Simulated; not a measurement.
# IYbAs2O6F2Ba2Pd, a composed functional +U: a self-consistent calculation at fixed positions

Program: an electronic-structure code (development build), plane waves with its own PAW datasets. The cell is a stack of two films. It was generated, and needn't be a real material.

## Input

Lengths are in Å, energies in eV and positions fractional. Keys for the starting density, mixing and convergence are left out.

```yaml
crystal:
  lattice:
    - [3.928634, -0.026922, -0.042371]
    - [0.981448, 7.99992, 0.040718]
    - [-0.088663, 0.051812, 8.123392]
  atoms:
    - { symbol: I, position: [0.990376, 0.87606, 0.11485] }
    - { symbol: Yb, position: [0.982725, 0.374763, 0.116519] }
    - { symbol: As, position: [0.476881, 0.116497, 0.356903] }
    - { symbol: As, position: [0.482443, 0.635733, 0.360536] }
    - { symbol: O, position: [0.992004, 0.236878, 0.352861] }
    - { symbol: O, position: [0.484393, 0.237518, 0.117893] }
    - { symbol: O, position: [0.986424, 0.512921, 0.353852] }
    - { symbol: O, position: [0.488249, 0.509228, 0.123253] }
    - { symbol: F, position: [0.330573, 0.141552, 0.760271] }
    - { symbol: F, position: [0.852293, 0.061696, 0.533791] }
    - { symbol: Ba, position: [0.459148, 0.852808, 0.58397] }
    - { symbol: Ba, position: [0.721321, 0.349993, 0.70731] }
    - { symbol: O, position: [0.086317, 0.599847, 0.648611] }
    - { symbol: O, position: [0.561182, 0.684874, 0.869693] }
    - { symbol: Pd, position: [0.032158, 0.684351, 0.874617] }
kpoints:
  mp_grid: { grid: [5, 3, 3], shift: [0.0, 0.0, 0.0] }
magnetization:
  spin_polarized: false
scf:
  occupations: { method: fermi_dirac }
hamiltonian:
  pseudopotentials: { kind: paw }
  xc:
    exchange: { pbe: { weight: 1.0, kappa: 1.063, mu: 0.2461 } }
    correlation: pbe
  hubbard:
    projectors: all-electron-ortho-atomic
    sites:
      - { species: Pd, l: d, u: 2.53, j: 0.56 }
      - { species: Yb, l: f, u: 4.61, j: 0.44 }
basis:
  ecutwfc: 420
```

## Result

- Free energy: -55125.6343 eV per cell, -3675.0423 eV per atom (its zero depends on the PAW datasets)
- Energy extrapolated to zero smearing: -55125.4986 eV per cell
- Valence electrons: 159
- k-points at the start of the run: 23
- Spin: not polarised

Electrons near each atom are the smooth valence density's integral over a sphere (radii in Å: I 1.40, Yb 1.40, As 1.40, O 0.95, F 0.96, Ba 1.40, Pd 1.40). The spheres may overlap, only waves up to 11 Å⁻¹ are summed, and the values aren't ionic charges.

| Atom | Electrons |
|---|---|
| I 1 | 15.11 |
| Yb 2 | 22.41 |
| As 3 | 13.91 |
| As 4 | 13.85 |
| O 5 | 5.58 |
| O 6 | 5.57 |
| O 7 | 5.53 |
| O 8 | 5.56 |
| F 9 | 6.70 |
| F 10 | 6.76 |
| Ba 11 | 7.58 |
| Ba 12 | 7.39 |
| O 13 | 5.58 |
| O 14 | 5.65 |
| Pd 15 | 17.85 |

Eigenvalues of the Hubbard occupation matrices (for one spin):

- Yb 2 4f: 0.77 0.99 0.99 0.99 1.00 1.00 1.00
- Pd 15 4d: 0.59 0.94 0.95 0.97 0.97

Long-wave Fourier components of the smooth valence density, as its integral over the cell times exp(-iG·r), in electrons:

| h k l | d, Å | Re | Im |
|---|---|---|---|
| 0 0 1 | 8.121 | 9.01 | -22.9 |
| 0 1 0 | 8.006 | -17.2 | 1.77 |
| 0 1 1 | 5.738 | -34.4 | 8.95 |
| 0 1 -1 | 5.666 | 2.61 | 1.53 |
| 0 0 2 | 4.061 | -7.74 | -4.15 |
| 0 2 0 | 4.003 | -11.3 | -14.1 |
| 1 0 0 | 3.902 | 15.9 | -0.72 |
| 1 1 0 | 3.678 | -7.99 | 1.19 |
| 0 1 2 | 3.640 | -12.2 | 6.66 |
| 0 2 1 | 3.609 | 2.35 | 18.4 |
| 0 1 -2 | 3.603 | 25.3 | 7.51 |
| 0 2 -1 | 3.573 | -26.3 | 37.8 |
| 1 0 -1 | 3.549 | 23.5 | -1.62 |
| 1 0 1 | 3.486 | 28.4 | -1.34 |

This state isn't known to be the ground state.
